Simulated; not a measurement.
# Ge4La4, r2SCAN: a self-consistent calculation at fixed positions

Program: an electronic-structure code (development build), plane waves with its own PAW datasets. The cell matches entry 7222537 of the Crystallography Open Database, at 1.030 times its volume per atom.

## Input

Lengths are in Å, energies in eV and positions fractional. Keys for the starting density, mixing and convergence are left out.

```yaml
crystal:
  lattice:
    - [4.603951, 0.0, 0.0]
    - [2.301976, -6.950866, 0.0]
    - [0.0, 0.0, -6.811505]
  atoms:
    - { symbol: Ge, position: [0.40206, 0.19588, 0.44428] }
    - { symbol: Ge, position: [0.59794, 0.80412, 0.94428] }
    - { symbol: Ge, position: [0.59794, 0.80412, 0.55572] }
    - { symbol: Ge, position: [0.40206, 0.19588, 0.05572] }
    - { symbol: La, position: [0.04827, 0.90346, 0.25] }
    - { symbol: La, position: [0.95173, 0.09654, 0.75] }
    - { symbol: La, position: [0.22565, 0.5487, 0.75] }
    - { symbol: La, position: [0.77435, 0.4513, 0.25] }
kpoints:
  mp_grid: { grid: [4, 3, 3], shift: [0.0, 0.0, 0.5] }
magnetization:
  spin_polarized: false
scf:
  occupations: { method: methfessel_paxton, width: 0.0211 }
  lower_state_search: "off"
hamiltonian:
  pseudopotentials: { kind: paw }
  xc: r2scan
basis:
  ecutwfc: 500
```

## Result

- Free energy: -42277.8488 eV per cell, -5284.7311 eV per atom (its zero depends on the PAW datasets)
- Energy extrapolated to zero smearing: -42277.8485 eV per cell
- Valence electrons: 100
- k-points at the start of the run: 14
- Spin: not polarised

Electrons near each atom are the smooth valence density's integral over a sphere (radii in Å: Ge 1.40, La 1.40). The spheres may overlap, only waves up to 11 Å⁻¹ are summed, and the values aren't ionic charges.

| Atom | Electrons |
|---|---|
| Ge 1 | 12.99 |
| Ge 2 | 12.99 |
| Ge 3 | 12.99 |
| Ge 4 | 12.99 |
| La 5 | 8.22 |
| La 6 | 8.22 |
| La 7 | 8.21 |
| La 8 | 8.21 |

Long-wave Fourier components of the smooth valence density, as its integral over the cell times exp(-iG·r), in electrons:

| h k l | d, Å | Re | Im |
|---|---|---|---|
| 0 1 0 | 6.951 | 14.9 | 0.00 |
| 0 1 1 | 4.865 | -11.7 | 0.00 |
| 0 1 -1 | 4.865 | 11.7 | 0.00 |
| 1 0 0 | 4.370 | -23.4 | 0.00 |
| 1 1 0 | 4.370 | -23.4 | 0.00 |
| 1 0 1 | 3.678 | -1.11 | 0.00 |
| 1 0 -1 | 3.678 | 1.11 | 0.00 |
| 1 1 1 | 3.678 | 1.10 | 0.00 |
| 1 1 -1 | 3.678 | -1.10 | 0.00 |
| 0 2 0 | 3.475 | -21.3 | 0.00 |
| 0 0 2 | 3.406 | 12.8 | 0.00 |
| 1 2 0 | 3.266 | 12.8 | 0.00 |
| 1 -1 0 | 3.266 | 12.8 | 0.00 |
| 0 2 1 | 3.096 | 4.22 | 0.00 |

This state isn't known to be the ground state.
